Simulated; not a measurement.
# Se4TiZr, CAM-B3LYP: a self-consistent calculation at fixed positions

Program: an electronic-structure code (development build), plane waves with its own PAW datasets. The cell matches entry 1523424 of the Crystallography Open Database, at 1.022 times its volume per atom.

## Input

Lengths are in Å, energies in eV and positions fractional. Keys for the starting density, mixing and convergence are left out.

```yaml
crystal:
  lattice:
    - [6.14457133, 0.0, 0.0]
    - [0.0, 3.69580856, 0.0]
    - [0.0, 0.0, 6.24530201]
  atoms:
    - { symbol: Se, position: [0.25, 0.0, 0.33] }
    - { symbol: Se, position: [0.75, 0.0, 0.67] }
    - { symbol: Ti, position: [0.0, 0.0, 0.0], spin: 1.0 }
    - { symbol: Se, position: [0.25, 0.5, 0.83] }
    - { symbol: Se, position: [0.75, 0.5, 0.17] }
    - { symbol: Zr, position: [0.0, 0.5, 0.5] }
kpoints:
  mp_grid: { grid: [2, 3, 2], shift: [0, 0, 0] }
magnetization:
  spin_polarized: true
scf:
  occupations: { method: fermi_dirac }
hamiltonian:
  pseudopotentials: { kind: paw }
  xc: cam_b3lyp
basis:
  ecutwfc: 420
```

## Result

The hybrid ran on the mesh above. Its free energy and density were then corrected to a 3×5×3 mesh, by adding the change that a BLYP run showed between the two meshes.

- Free energy: -28639.8971 eV per cell, -4773.3162 eV per atom (its zero depends on the PAW datasets)
- Valence electrons: 88
- k-points at the start of the run: 8
- Spin: collinear, with every site's spin moment under 0.01 μB

Electrons near each atom are the smooth valence density's integral over a sphere (radii in Å: Se 1.40, Ti 1.40, Zr 1.40). The spheres may overlap, only waves up to 11 Å⁻¹ are summed, and the values aren't ionic charges.

| Atom | Electrons |
|---|---|
| Se 1 | 15.24 |
| Se 2 | 15.24 |
| Ti 3 | 10.69 |
| Se 4 | 15.18 |
| Se 5 | 15.18 |
| Zr 6 | 10.04 |

Long-wave Fourier components of the smooth valence density, as its integral over the cell times exp(-iG·r), in electrons:

| h k l | d, Å | Re | Im |
|---|---|---|---|
| 0 0 1 | 6.245 | 0.52 | 0.00 |
| 1 0 0 | 6.145 | 19.9 | 0.00 |
| 1 0 1 | 4.380 | 0.79 | 0.00 |
| 1 0 -1 | 4.380 | 0.89 | 0.00 |
| 0 1 0 | 3.696 | 1.06 | 0.00 |
| 0 1 1 | 3.181 | -8.24 | 0.00 |
| 0 1 -1 | 3.181 | -8.24 | 0.00 |
| 1 1 0 | 3.167 | 1.26 | 0.00 |
| 1 -1 0 | 3.167 | 1.26 | 0.00 |
| 0 0 2 | 3.123 | -10.7 | 0.00 |
| 2 0 0 | 3.072 | -31.1 | 0.00 |
| 1 1 1 | 2.825 | -24.8 | 0.00 |
| 1 1 -1 | 2.825 | 48.9 | 0.00 |
| 1 -1 1 | 2.825 | -24.8 | 0.00 |

This state isn't known to be the ground state.
